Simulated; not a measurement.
# PtHo, r2SCAN: a self-consistent calculation at fixed positions

Program: an electronic-structure code (development build), plane waves with its own PAW datasets. The cell is a known structure type with other elements put in, then strained and with its atoms displaced. It was generated, and needn't be a real material.

## Input

Lengths are in Å, energies in eV and positions fractional. Keys for the starting density, mixing and convergence are left out.

```yaml
crystal:
  lattice:
    - [3.157763, -0.004412, -0.005932]
    - [-0.004412, 3.147539, -0.010962]
    - [-0.00624, -0.011531, 3.316872]
  atoms:
    - { symbol: Pt, position: [0.532037, 0.495446, 0.537505] }
    - { symbol: Ho, position: [0.038467, 0.058655, 0.102025] }
kpoints:
  mp_grid: { grid: [6, 6, 5], shift: [0.5, 0.0, 0.5] }
magnetization:
  spin_polarized: false
scf:
  occupations: { method: cold, width: 0.1058 }
hamiltonian:
  pseudopotentials: { kind: paw }
  xc: r2scan
basis:
  ecutwfc: 500
```

## Result

- Free energy: -23865.6038 eV per cell, -11932.8019 eV per atom (its zero depends on the PAW datasets)
- Energy extrapolated to zero smearing: -23865.5945 eV per cell
- Valence electrons: 39
- k-points at the start of the run: 90
- Spin: not polarised

Electrons near each atom are the smooth valence density's integral over a sphere (radii in Å: Pt 1.40, Ho 1.40). The spheres may overlap, only waves up to 11 Å⁻¹ are summed, and the values aren't ionic charges.

| Atom | Electrons |
|---|---|
| Pt 1 | 17.44 |
| Ho 2 | 19.51 |

Long-wave Fourier components of the smooth valence density, as its integral over the cell times exp(-iG·r), in electrons:

| h k l | d, Å | Re | Im |
|---|---|---|---|
| 0 0 1 | 3.317 | 0.02 | -5.93 |
| 1 0 0 | 3.158 | 2.41 | -1.07 |
| 0 1 0 | 3.147 | 1.69 | -5.42 |
| 1 0 -1 | 2.291 | 17.9 | 4.48 |
| 0 1 -1 | 2.291 | 18.1 | 5.00 |
| 1 0 1 | 2.283 | 14.0 | -11.7 |
| 0 1 1 | 2.275 | 13.4 | -10.7 |
| 1 -1 0 | 2.232 | 17.9 | -0.41 |
| 1 1 0 | 2.226 | 16.2 | -7.34 |
| 1 1 -1 | 1.855 | 3.06 | -0.08 |
| 1 -1 1 | 1.854 | 2.53 | -1.74 |
| 1 -1 -1 | 1.850 | 0.67 | 5.87 |
| 1 1 1 | 1.842 | -2.29 | -5.88 |
| 0 0 2 | 1.658 | 5.87 | -8.75 |

This state isn't known to be the ground state.
